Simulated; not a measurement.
# O6Pd2Sr4S, r2SCAN: a self-consistent calculation at fixed positions

Program: an electronic-structure code (development build), plane waves with its own PAW datasets. The cell is a crystal's, with a point defect. It was generated, and needn't be a real material.

## Input

Lengths are in Å, energies in eV and positions fractional. Keys for the starting density, mixing and convergence are left out.

```yaml
crystal:
  lattice:
    - [-2.133451, 1.835425, 6.645529]
    - [4.077073, 0.016845, -0.063523]
    - [0.029919, 7.518524, -0.03943]
  atoms:
    - { symbol: O, position: [0.997914, 0.498597, 0.007255] }
    - { symbol: O, position: [0.995397, 0.49554, 0.498414] }
    - { symbol: Pd, position: [0.020902, 0.985897, 0.014255] }
    - { symbol: Pd, position: [0.002335, 0.038409, 0.50082] }
    - { symbol: O, position: [0.308916, 0.116378, 0.923652] }
    - { symbol: O, position: [0.31862, 0.176447, 0.432903] }
    - { symbol: O, position: [0.691266, 0.829786, 0.553099] }
    - { symbol: O, position: [0.673709, 0.850692, 0.071528] }
    - { symbol: Sr, position: [0.719989, 0.364574, 0.328561] }
    - { symbol: Sr, position: [0.700065, 0.344819, 0.830837] }
    - { symbol: Sr, position: [0.296741, 0.638064, 0.170567] }
    - { symbol: Sr, position: [0.29752, 0.64413, 0.671712] }
    - { symbol: S, position: [0.099686, 0.010794, 0.707958] }
kpoints:
  mp_grid: { grid: [3, 5, 3], shift: [0.0, 0.5, 0.5] }
magnetization:
  spin_polarized: false
scf:
  occupations: { method: fermi_dirac, width: 0.0249 }
  lower_state_search: "off"
hamiltonian:
  pseudopotentials: { kind: paw }
  xc: r2scan
total_charge: -1
basis:
  ecutwfc: 500
```

## Result

- Free energy: -32502.6190 eV per cell, -2500.2015 eV per atom (its zero depends on the PAW datasets)
- Energy extrapolated to zero smearing: -32502.6147 eV per cell
- Valence electrons: 119
- k-points at the start of the run: 23
- Spin: not polarised

Electrons near each atom are the smooth valence density's integral over a sphere (radii in Å: O 0.95, Pd 1.40, Sr 1.40, S 1.32). The spheres may overlap, only waves up to 11 Å⁻¹ are summed, and the values aren't ionic charges.

| Atom | Electrons |
|---|---|
| O 1 | 5.71 |
| O 2 | 5.75 |
| Pd 3 | 17.87 |
| Pd 4 | 18.34 |
| O 5 | 5.70 |
| O 6 | 5.64 |
| O 7 | 5.64 |
| O 8 | 5.60 |
| Sr 9 | 8.08 |
| Sr 10 | 8.04 |
| Sr 11 | 8.08 |
| Sr 12 | 8.43 |
| S 13 | 6.72 |

Long-wave Fourier components of the smooth valence density, as its integral over the cell times exp(-iG·r), in electrons:

| h k l | d, Å | Re | Im |
|---|---|---|---|
| 0 0 1 | 7.252 | -1.70 | 3.07 |
| 1 0 0 | 6.621 | 30.0 | -5.12 |
| 1 0 1 | 5.694 | 1.99 | 0.23 |
| 1 0 -1 | 4.351 | -4.74 | -3.09 |
| 1 -1 0 | 3.930 | 16.1 | -1.65 |
| 0 1 0 | 3.862 | 16.9 | -1.92 |
| 0 0 2 | 3.626 | 33.8 | -3.93 |
| 1 0 2 | 3.606 | 25.2 | -2.86 |
| 1 -1 1 | 3.550 | -0.38 | -3.90 |
| 0 1 1 | 3.547 | 1.79 | 8.02 |
| 1 -1 -1 | 3.368 | -5.56 | -6.59 |
| 2 0 1 | 3.365 | 2.91 | -3.90 |
| 2 0 0 | 3.311 | 4.28 | -5.60 |
| 0 1 -1 | 3.285 | 0.78 | 1.37 |

This state isn't known to be the ground state.
